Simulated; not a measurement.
# PrSi2Os2Sb3Ti2Cu, LDA: a self-consistent calculation at fixed positions

Program: an electronic-structure code (development build), plane waves with its own PAW datasets. The cell is a stack of two films. It was generated, and needn't be a real material.

## Input

Lengths are in Å, energies in eV and positions fractional. Keys for the starting density, mixing and convergence are left out.

```yaml
crystal:
  lattice:
    - [3.947251, 0.062592, -0.031142]
    - [0.062592, 3.946237, -0.068528]
    - [-0.109257, -0.240424, 14.026959]
  atoms:
    - { symbol: Pr, position: [0.283588, 0.283904, 0.309179] }
    - { symbol: Si, position: [0.272053, 0.285937, 0.057454] }
    - { symbol: Si, position: [0.777051, 0.833144, 0.224479] }
    - { symbol: Os, position: [0.766337, 0.269666, 0.13139] }
    - { symbol: Os, position: [0.296787, 0.792385, 0.126628] }
    - { symbol: Sb, position: [0.574392, 0.749604, 0.703029] }
    - { symbol: Sb, position: [0.082002, 0.214076, 0.839218] }
    - { symbol: Ti, position: [0.600156, 0.703044, 0.904595] }
    - { symbol: Ti, position: [0.048234, 0.190484, 0.62474] }
    - { symbol: Sb, position: [0.102523, 0.709093, 0.480761] }
    - { symbol: Cu, position: [0.572183, 0.233674, 0.487941] }
kpoints:
  mp_grid: { grid: [5, 5, 2], shift: [0.5, 0.5, 0.5] }
magnetization:
  spin_polarized: false
scf:
  occupations: { method: fermi_dirac }
  lower_state_search: "off"
hamiltonian:
  pseudopotentials: { kind: paw }
  xc: lda
basis:
  ecutwfc: 420
```

## Result

- Free energy: -60670.9776 eV per cell, -5515.5434 eV per atom (its zero depends on the PAW datasets)
- Energy extrapolated to zero smearing: -60670.6934 eV per cell
- Valence electrons: 141
- k-points at the start of the run: 25
- Spin: not polarised

Electrons near each atom are the smooth valence density's integral over a sphere (radii in Å: Pr 1.40, Si 1.40, Os 1.40, Sb 1.40, Ti 1.40, Cu 1.40). The spheres may overlap, only waves up to 11 Å⁻¹ are summed, and the values aren't ionic charges.

| Atom | Electrons |
|---|---|
| Pr 1 | 10.54 |
| Si 2 | 4.77 |
| Si 3 | 4.25 |
| Os 4 | 15.49 |
| Os 5 | 15.46 |
| Sb 6 | 13.17 |
| Sb 7 | 13.18 |
| Ti 8 | 10.62 |
| Ti 9 | 10.80 |
| Sb 10 | 13.25 |
| Cu 11 | 18.57 |

Long-wave Fourier components of the smooth valence density, as its integral over the cell times exp(-iG·r), in electrons:

| h k l | d, Å | Re | Im |
|---|---|---|---|
| 0 0 1 | 14.020 | -7.19 | -1.29 |
| 0 0 2 | 7.010 | 7.63 | -14.7 |
| 0 0 3 | 4.673 | -36.6 | -10.6 |
| 1 0 0 | 3.945 | -8.50 | -4.47 |
| 0 1 0 | 3.943 | 2.53 | -13.2 |
| 0 1 -1 | 3.830 | 6.15 | 8.16 |
| 1 0 -1 | 3.813 | 7.47 | -0.98 |
| 1 0 1 | 3.783 | -5.55 | 5.80 |
| 0 1 1 | 3.762 | -7.08 | 13.3 |
| 0 0 4 | 3.505 | -11.8 | 10.8 |
| 0 1 -2 | 3.488 | -5.76 | 1.94 |
| 1 0 -2 | 3.460 | -8.88 | 2.77 |
| 1 0 2 | 3.417 | 0.55 | 2.44 |
| 0 1 2 | 3.388 | 0.51 | -10.0 |

This state isn't known to be the ground state.
